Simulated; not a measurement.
# CoO3Ca2, PBE: a self-consistent calculation at fixed positions

Program: an electronic-structure code (development build), plane waves with its own PAW datasets. The cell is strained, with displaced atoms. It was generated, and needn't be a real material.

## Input

Lengths are in Å, energies in eV and positions fractional. Keys for the starting density, mixing and convergence are left out.

```yaml
crystal:
  lattice:
    - [2.458445, 2.320147, 0.090189]
    - [2.428398, -2.288283, -0.095344]
    - [1.563634, -0.426803, -11.066311]
  atoms:
    - { symbol: Co, position: [0.618319, 0.745503, 0.512124] }
    - { symbol: O, position: [0.184867, 0.237268, 0.487981] }
    - { symbol: O, position: [0.880025, 0.81845, 0.309412] }
    - { symbol: Ca, position: [0.300221, 0.268826, 0.273747] }
    - { symbol: Ca, position: [0.17937, 0.255644, 0.730098] }
    - { symbol: O, position: [0.723995, 0.716695, 0.683151] }
kpoints:
  mp_grid: { grid: [5, 6, 2], shift: [0.5, 0.0, 0.0] }
magnetization:
  spin_polarized: false
scf:
  occupations: { method: fermi_dirac }
  lower_state_search: "off"
hamiltonian:
  pseudopotentials: { kind: paw }
  xc: pbe
basis:
  ecutwfc: 420
```

## Result

- Free energy: -10463.7359 eV per cell, -1743.9560 eV per atom (its zero depends on the PAW datasets)
- Energy extrapolated to zero smearing: -10463.6462 eV per cell
- Valence electrons: 55
- k-points at the start of the run: 32
- Spin: not polarised

Electrons near each atom are the smooth valence density's integral over a sphere (radii in Å: Co 1.39, O 0.95, Ca 1.40). The spheres may overlap, only waves up to 11 Å⁻¹ are summed, and the values aren't ionic charges.

| Atom | Electrons |
|---|---|
| Co 1 | 16.21 |
| O 2 | 5.45 |
| O 3 | 5.59 |
| Ca 4 | 8.69 |
| Ca 5 | 8.57 |
| O 6 | 5.64 |

Long-wave Fourier components of the smooth valence density, as its integral over the cell times exp(-iG·r), in electrons:

| h k l | d, Å | Re | Im |
|---|---|---|---|
| 0 0 1 | 11.038 | -29.6 | 0.68 |
| 0 0 2 | 5.519 | -2.82 | -1.43 |
| 0 0 3 | 3.679 | -3.23 | 2.55 |
| 1 0 0 | 3.373 | -4.29 | 1.28 |
| 0 1 1 | 3.297 | -1.73 | -12.5 |
| 0 1 0 | 3.293 | 0.10 | 5.34 |
| 1 0 1 | 3.263 | 4.14 | -6.43 |
| 1 0 -1 | 3.190 | 9.10 | -5.36 |
| 0 1 2 | 3.041 | 3.44 | 14.8 |
| 0 1 -1 | 3.030 | 1.29 | -7.44 |
| 1 0 2 | 2.932 | -6.44 | 12.1 |
| 1 0 -2 | 2.828 | -13.0 | 5.47 |
| 0 0 4 | 2.760 | 24.5 | -2.82 |
| 0 1 3 | 2.666 | -3.76 | -3.81 |

This state isn't known to be the ground state.
